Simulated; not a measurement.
# S4Rb4Be2, r2SCAN: a self-consistent calculation at fixed positions

Program: an electronic-structure code (development build), plane waves with its own PAW datasets. The cell is a known structure type with other elements put in, at an estimated volume. It was generated, and needn't be a real material.

## Input

Lengths are in Å, energies in eV and positions fractional. Keys for the starting density, mixing and convergence are left out.

```yaml
crystal:
  lattice:
    - [0.0, 0.0, 6.253163]
    - [7.071686, 0.0, 0.0]
    - [3.535843, 6.526335, -3.126581]
  atoms:
    - { symbol: S, position: [0.8996, 0.2877, 0.7992] }
    - { symbol: S, position: [0.1004, 0.7123, 0.2008] }
    - { symbol: S, position: [0.6004, 0.0869, 0.2008] }
    - { symbol: S, position: [0.3996, 0.9131, 0.7992] }
    - { symbol: Rb, position: [0.14885, 0.19605, 0.2977] }
    - { symbol: Rb, position: [0.85115, 0.80395, 0.7023] }
    - { symbol: Rb, position: [0.35115, 0.49375, 0.7023] }
    - { symbol: Rb, position: [0.64885, 0.50625, 0.2977] }
    - { symbol: Be, position: [0.25, 0.0, 0.0] }
    - { symbol: Be, position: [0.75, 0.0, 0.0] }
kpoints:
  mp_grid: { grid: [3, 3, 3], shift: [0.0, 0.0, 0.0] }
magnetization:
  spin_polarized: false
scf:
  occupations: { method: cold, width: 0.03 }
  lower_state_search: "off"
hamiltonian:
  pseudopotentials: { kind: paw }
  xc: r2scan
basis:
  ecutwfc: 500
```

## Result

- Free energy: -16933.3166 eV per cell, -1693.3317 eV per atom (its zero depends on the PAW datasets)
- Energy extrapolated to zero smearing: -16933.3166 eV per cell
- Valence electrons: 64
- k-points at the start of the run: 8
- Spin: not polarised

Electrons near each atom are the smooth valence density's integral over a sphere (radii in Å: S 1.32, Rb 1.40, Be 1.31). The spheres may overlap, only waves up to 11 Å⁻¹ are summed, and the values aren't ionic charges.

| Atom | Electrons |
|---|---|
| S 1 | 5.28 |
| S 2 | 5.28 |
| S 3 | 5.28 |
| S 4 | 5.28 |
| Rb 5 | 7.47 |
| Rb 6 | 7.47 |
| Rb 7 | 7.47 |
| Rb 8 | 7.47 |
| Be 9 | 1.38 |
| Be 10 | 1.38 |

Long-wave Fourier components of the smooth valence density, as its integral over the cell times exp(-iG·r), in electrons:

| h k l | d, Å | Re | Im |
|---|---|---|---|
| 0 0 1 | 6.526 | 0.67 | 0.00 |
| 0 1 0 | 6.218 | -0.41 | 0.00 |
| 0 1 1 | 6.218 | -0.41 | 0.00 |
| 1 1 1 | 3.806 | -3.70 | 0.00 |
| 1 1 -1 | 3.806 | 3.70 | 0.00 |
| 1 -1 0 | 3.806 | 3.70 | 0.00 |
| 1 -1 -2 | 3.806 | -3.70 | 0.00 |
| 0 1 -1 | 3.706 | 10.5 | 0.00 |
| 0 1 2 | 3.706 | 10.5 | 0.00 |
| 0 2 1 | 3.536 | -15.9 | 0.00 |
| 0 0 2 | 3.263 | -24.2 | 0.00 |
| 2 0 -1 | 3.127 | 28.3 | 0.00 |
| 0 2 0 | 3.109 | 0.22 | 0.00 |
| 0 2 2 | 3.109 | 0.22 | 0.00 |

This state isn't known to be the ground state.
